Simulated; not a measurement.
# Ti2F10Ca2, a composed functional: a self-consistent calculation at fixed positions

Program: an electronic-structure code (development build), plane waves with its own PAW datasets. The cell is a slab in vacuum. It was generated, and needn't be a real material.

## Input

Lengths are in Å, energies in eV and positions fractional. Keys for the starting density, mixing and convergence are left out.

```yaml
crystal:
  lattice:
    - [7.802457, 0.0, 0.0]
    - [-1.946393, 5.264674, 0.0]
    - [0.0, 0.0, 21.71934699]
  atoms:
    - { symbol: Ti, position: [0.981117, 0.049745, 0.39135615] }
    - { symbol: Ti, position: [0.496999, 0.015535, 0.40581428] }
    - { symbol: F, position: [0.71346, 0.921159, 0.40975123] }
    - { symbol: F, position: [0.076234, 0.235347, 0.60864385] }
    - { symbol: F, position: [0.415763, 0.817277, 0.46656146] }
    - { symbol: F, position: [0.949945, 0.726997, 0.46662483] }
    - { symbol: F, position: [0.370265, 0.423688, 0.55212879] }
    - { symbol: F, position: [0.790455, 0.442691, 0.57194488] }
    - { symbol: F, position: [0.252241, 0.931467, 0.58592161] }
    - { symbol: F, position: [0.056081, 0.283061, 0.45236296] }
    - { symbol: F, position: [0.600724, 0.346021, 0.42838275] }
    - { symbol: F, position: [0.726786, 0.958483, 0.57755628] }
    - { symbol: Ca, position: [0.665665, 0.670925, 0.50755129] }
    - { symbol: Ca, position: [0.141278, 0.636194, 0.51811343] }
kpoints:
  mp_grid: { grid: [3, 4, 1], shift: [0.0, 0.5, 0.0] }
magnetization:
  spin_polarized: false
scf:
  occupations: { method: fermi_dirac, width: 0.1448 }
  lower_state_search: "off"
hamiltonian:
  pseudopotentials: { kind: paw }
  xc: { exchange: { pbe: 0.68, slater: 0.32 }, correlation: lyp }
efield:
  axis: 3
  dipole_correction: true
  amplitude: 0.121
basis:
  ecutwfc: 420
```

## Result

- Free energy: -16567.0463 eV per cell, -1183.3605 eV per atom (its zero depends on the PAW datasets)
- Energy extrapolated to zero smearing: -16566.3094 eV per cell
- Valence electrons: 114
- k-points at the start of the run: 6
- Spin: not polarised

Electrons near each atom are the smooth valence density's integral over a sphere (radii in Å: Ti 1.40, F 0.96, Ca 1.40). The spheres may overlap, only waves up to 11 Å⁻¹ are summed, and the values aren't ionic charges.

| Atom | Electrons |
|---|---|
| Ti 1 | 11.00 |
| Ti 2 | 11.95 |
| F 3 | 6.74 |
| F 4 | 6.31 |
| F 5 | 6.77 |
| F 6 | 6.69 |
| F 7 | 6.53 |
| F 8 | 6.50 |
| F 9 | 6.48 |
| F 10 | 6.68 |
| F 11 | 6.69 |
| F 12 | 6.49 |
| Ca 13 | 8.54 |
| Ca 14 | 8.58 |

Long-wave Fourier components of the smooth valence density, as its integral over the cell times exp(-iG·r), in electrons:

| h k l | d, Å | Re | Im |
|---|---|---|---|
| 0 0 1 | 21.719 | -101 | -7.31 |
| 0 0 2 | 10.860 | 68.5 | 11.1 |
| 1 0 0 | 7.318 | 2.93 | 7.09 |
| 0 0 3 | 7.240 | -27.7 | -10.1 |
| 1 0 1 | 6.935 | 4.53 | -2.79 |
| 1 0 -1 | 6.935 | -7.93 | -9.42 |
| 1 0 2 | 6.069 | -11.0 | -2.04 |
| 1 0 -2 | 6.069 | 8.96 | 8.68 |
| 0 0 4 | 5.430 | -7.59 | 6.02 |
| 0 1 0 | 5.265 | 13.4 | 5.05 |
| 1 -1 0 | 5.216 | 1.33 | 9.53 |
| 1 0 3 | 5.147 | 13.0 | 5.85 |
| 1 0 -3 | 5.147 | -6.78 | -4.53 |
| 0 1 1 | 5.117 | -7.79 | -18.5 |

This state isn't known to be the ground state.
